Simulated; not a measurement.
# La2Se4V2O2, LDA: a self-consistent calculation at fixed positions

Program: an electronic-structure code (development build), plane waves with its own PAW datasets. The cell matches entry 7042686 of the Crystallography Open Database, at 1.004 times its volume per atom.

## Input

Lengths are in Å, energies in eV and positions fractional. Keys for the starting density, mixing and convergence are left out.

```yaml
crystal:
  lattice:
    - [5.86466021, 1.94573982, 0.0]
    - [5.86466021, -1.94573982, 0.0]
    - [0.02827199, 0.0, -8.44879818]
  atoms:
    - { symbol: La, position: [0.23032, 0.23032, 0.80207] }
    - { symbol: La, position: [0.76968, 0.76968, 0.19793] }
    - { symbol: Se, position: [0.95307, 0.95307, 0.80056] }
    - { symbol: Se, position: [0.04693, 0.04693, 0.19944] }
    - { symbol: Se, position: [0.64068, 0.64068, 0.53517] }
    - { symbol: Se, position: [0.35932, 0.35932, 0.46483] }
    - { symbol: V, position: [0.5, 0.5, 0.0] }
    - { symbol: V, position: [0.0, 0.0, 0.5] }
    - { symbol: O, position: [0.6629, 0.6629, 0.9418] }
    - { symbol: O, position: [0.3371, 0.3371, 0.0582] }
kpoints:
  mp_grid: { grid: [5, 5, 2], shift: [0.0, 0.0, 0.5] }
magnetization:
  spin_polarized: false
scf:
  occupations: { method: fermi_dirac }
  lower_state_search: "off"
hamiltonian:
  pseudopotentials: { kind: paw }
  xc: lda
basis:
  ecutwfc: 420
```

## Result

- Free energy: -40530.0912 eV per cell, -4053.0091 eV per atom (its zero depends on the PAW datasets)
- Energy extrapolated to zero smearing: -40529.8542 eV per cell
- Valence electrons: 124
- k-points at the start of the run: 15
- Spin: not polarised

Electrons near each atom are the smooth valence density's integral over a sphere (radii in Å: La 1.40, Se 1.40, V 1.40, O 0.95). The spheres may overlap, only waves up to 11 Å⁻¹ are summed, and the values aren't ionic charges.

| Atom | Electrons |
|---|---|
| La 1 | 8.22 |
| La 2 | 8.22 |
| Se 3 | 15.12 |
| Se 4 | 15.12 |
| Se 5 | 15.11 |
| Se 6 | 15.11 |
| V 7 | 12.38 |
| V 8 | 12.13 |
| O 9 | 5.66 |
| O 10 | 5.66 |

Long-wave Fourier components of the smooth valence density, as its integral over the cell times exp(-iG·r), in electrons:

| h k l | d, Å | Re | Im |
|---|---|---|---|
| 0 0 1 | 8.449 | -3.24 | 0.00 |
| 1 1 0 | 5.865 | 20.0 | 0.00 |
| 1 1 1 | 4.825 | 1.42 | 0.00 |
| 1 1 -1 | 4.810 | 4.98 | 0.00 |
| 0 0 2 | 4.224 | 20.6 | 0.00 |
| 0 1 0 | 3.693 | 4.04 | 0.00 |
| 1 0 0 | 3.693 | 4.04 | 0.00 |
| 1 1 2 | 3.433 | -8.26 | 0.00 |
| 1 1 -2 | 3.422 | 12.8 | 0.00 |
| 0 1 1 | 3.386 | -5.02 | 0.00 |
| 1 0 1 | 3.386 | -5.02 | 0.00 |
| 0 1 -1 | 3.383 | 3.62 | 0.00 |
| 1 0 -1 | 3.383 | 3.62 | 0.00 |
| 2 2 0 | 2.932 | 6.36 | 0.00 |

This state isn't known to be the ground state.
